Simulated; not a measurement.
# Pd4Mg4, r2SCAN: a self-consistent calculation at fixed positions

Program: an electronic-structure code (development build), plane waves with its own PAW datasets. The cell is strained, with displaced atoms. It was generated, and needn't be a real material.

## Input

Lengths are in Å, energies in eV and positions fractional. Keys for the starting density, mixing and convergence are left out.

```yaml
crystal:
  lattice:
    - [3.491419, 3.421787, -3.301846]
    - [-2.999621, 2.768933, 3.140791]
    - [2.999319, 0.165371, 2.975118]
  atoms:
    - { symbol: Pd, position: [0.245135, 0.284639, 0.519677] }
    - { symbol: Pd, position: [0.776502, 0.74729, 0.492934] }
    - { symbol: Pd, position: [0.49068, 0.999919, 0.991556] }
    - { symbol: Pd, position: [0.964299, 0.477122, 0.991966] }
    - { symbol: Mg, position: [0.986268, 0.987553, 0.010048] }
    - { symbol: Mg, position: [0.49825, 0.51333, 0.009659] }
    - { symbol: Mg, position: [0.760435, 0.270318, 0.501827] }
    - { symbol: Mg, position: [0.245658, 0.756658, 0.501319] }
kpoints:
  mp_grid: { grid: [4, 4, 4], shift: [0.0, 0.0, 0.0] }
magnetization:
  spin_polarized: false
scf:
  occupations: { method: fermi_dirac }
  lower_state_search: "off"
hamiltonian:
  pseudopotentials: { kind: paw }
  xc: r2scan
basis:
  ecutwfc: 500
```

## Result

- Free energy: -35652.9776 eV per cell, -4456.6222 eV per atom (its zero depends on the PAW datasets)
- Energy extrapolated to zero smearing: -35652.9373 eV per cell
- Valence electrons: 112
- k-points at the start of the run: 36
- Spin: not polarised

Electrons near each atom are the smooth valence density's integral over a sphere (radii in Å: Pd 1.40, Mg 1.40). The spheres may overlap, only waves up to 11 Å⁻¹ are summed, and the values aren't ionic charges.

| Atom | Electrons |
|---|---|
| Pd 1 | 17.45 |
| Pd 2 | 17.51 |
| Pd 3 | 17.44 |
| Pd 4 | 17.52 |
| Mg 5 | 9.43 |
| Mg 6 | 9.35 |
| Mg 7 | 9.50 |
| Mg 8 | 9.37 |

Long-wave Fourier components of the smooth valence density, as its integral over the cell times exp(-iG·r), in electrons:

| h k l | d, Å | Re | Im |
|---|---|---|---|
| 1 0 0 | 5.458 | 3.51 | 3.01 |
| 0 1 0 | 4.768 | -4.10 | -0.37 |
| 1 -1 0 | 4.536 | -0.63 | -1.35 |
| 0 0 1 | 4.215 | 0.05 | 1.77 |
| 1 0 1 | 3.451 | -1.50 | 2.68 |
| 0 1 1 | 3.256 | 5.93 | -1.31 |
| 1 0 -1 | 3.232 | -5.44 | 2.79 |
| 1 -1 -1 | 3.089 | -18.0 | 0.68 |
| 1 -1 1 | 3.087 | -18.7 | -2.08 |
| 0 1 -1 | 3.069 | 1.37 | -0.64 |
| 1 1 0 | 3.064 | -17.9 | -1.84 |
| 2 -1 0 | 2.882 | 6.79 | -2.46 |
| 2 0 0 | 2.729 | -0.57 | 10.7 |
| 1 1 1 | 2.574 | 0.45 | -8.14 |

This state isn't known to be the ground state.
